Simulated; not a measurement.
# Gd4C4Si3, r2SCAN: a self-consistent calculation at fixed positions

Program: an electronic-structure code (development build), plane waves with its own PAW datasets. The cell is disordered. It was generated, and needn't be a real material.

## Input

Lengths are in Å, energies in eV and positions fractional. Keys for the starting density, mixing and convergence are left out.

```yaml
crystal:
  lattice:
    - [5.691064, 0.244142, 0.134565]
    - [0.482499, 5.480325, 0.196072]
    - [0.490091, -0.202961, 6.141698]
  atoms:
    - { symbol: Gd, position: [0.803124, 0.142316, 0.535375] }
    - { symbol: Gd, position: [0.896414, 0.245505, 0.027486] }
    - { symbol: Gd, position: [0.268388, 0.424009, 0.649009] }
    - { symbol: Gd, position: [0.108728, 0.715317, 0.217358] }
    - { symbol: C, position: [0.339386, 0.966005, 0.508547] }
    - { symbol: C, position: [0.412066, 0.092757, 0.916469] }
    - { symbol: C, position: [0.576182, 0.491965, 0.284286] }
    - { symbol: C, position: [0.254389, 0.870686, 0.788976] }
    - { symbol: Si, position: [0.569138, 0.621909, 0.902204] }
    - { symbol: Si, position: [0.634013, 0.69754, 0.542162] }
    - { symbol: Si, position: [0.914287, 0.776941, 0.827578] }
kpoints:
  mp_grid: { grid: [3, 4, 3], shift: [0.5, 0.0, 0.5] }
magnetization:
  spin_polarized: false
scf:
  occupations: { method: fermi_dirac }
hamiltonian:
  pseudopotentials: { kind: paw }
  xc: r2scan
basis:
  ecutwfc: 500
```

## Result

- Free energy: -40267.7269 eV per cell, -3660.7024 eV per atom (its zero depends on the PAW datasets)
- Energy extrapolated to zero smearing: -40267.5475 eV per cell
- Valence electrons: 100
- k-points at the start of the run: 19
- Spin: not polarised

Electrons near each atom are the smooth valence density's integral over a sphere (radii in Å: Gd 1.40, C 1.06, Si 1.40). The spheres may overlap, only waves up to 11 Å⁻¹ are summed, and the values aren't ionic charges.

| Atom | Electrons |
|---|---|
| Gd 1 | 16.03 |
| Gd 2 | 16.03 |
| Gd 3 | 16.10 |
| Gd 4 | 15.93 |
| C 5 | 3.48 |
| C 6 | 3.35 |
| C 7 | 3.50 |
| C 8 | 3.66 |
| Si 9 | 3.61 |
| Si 10 | 3.83 |
| Si 11 | 3.87 |

Long-wave Fourier components of the smooth valence density, as its integral over the cell times exp(-iG·r), in electrons:

| h k l | d, Å | Re | Im |
|---|---|---|---|
| 0 0 1 | 6.133 | -5.24 | 5.09 |
| 1 0 0 | 5.620 | 16.7 | -2.89 |
| 0 1 0 | 5.457 | -4.00 | -10.5 |
| 1 0 1 | 4.369 | 14.4 | -9.07 |
| 1 1 0 | 4.199 | 21.8 | 10.6 |
| 0 1 -1 | 4.084 | -14.1 | 1.19 |
| 0 1 1 | 4.069 | 11.3 | 2.59 |
| 1 0 -1 | 3.949 | 5.20 | 11.9 |
| 1 -1 0 | 3.682 | -14.7 | 14.7 |
| 1 1 1 | 3.589 | -1.12 | -24.3 |
| 1 1 -1 | 3.353 | -0.14 | -4.28 |
| 1 -1 1 | 3.257 | -19.0 | 2.64 |
| 0 0 2 | 3.066 | 6.70 | -17.3 |
| 1 -1 -1 | 3.065 | 6.73 | -18.0 |

This state isn't known to be the ground state.
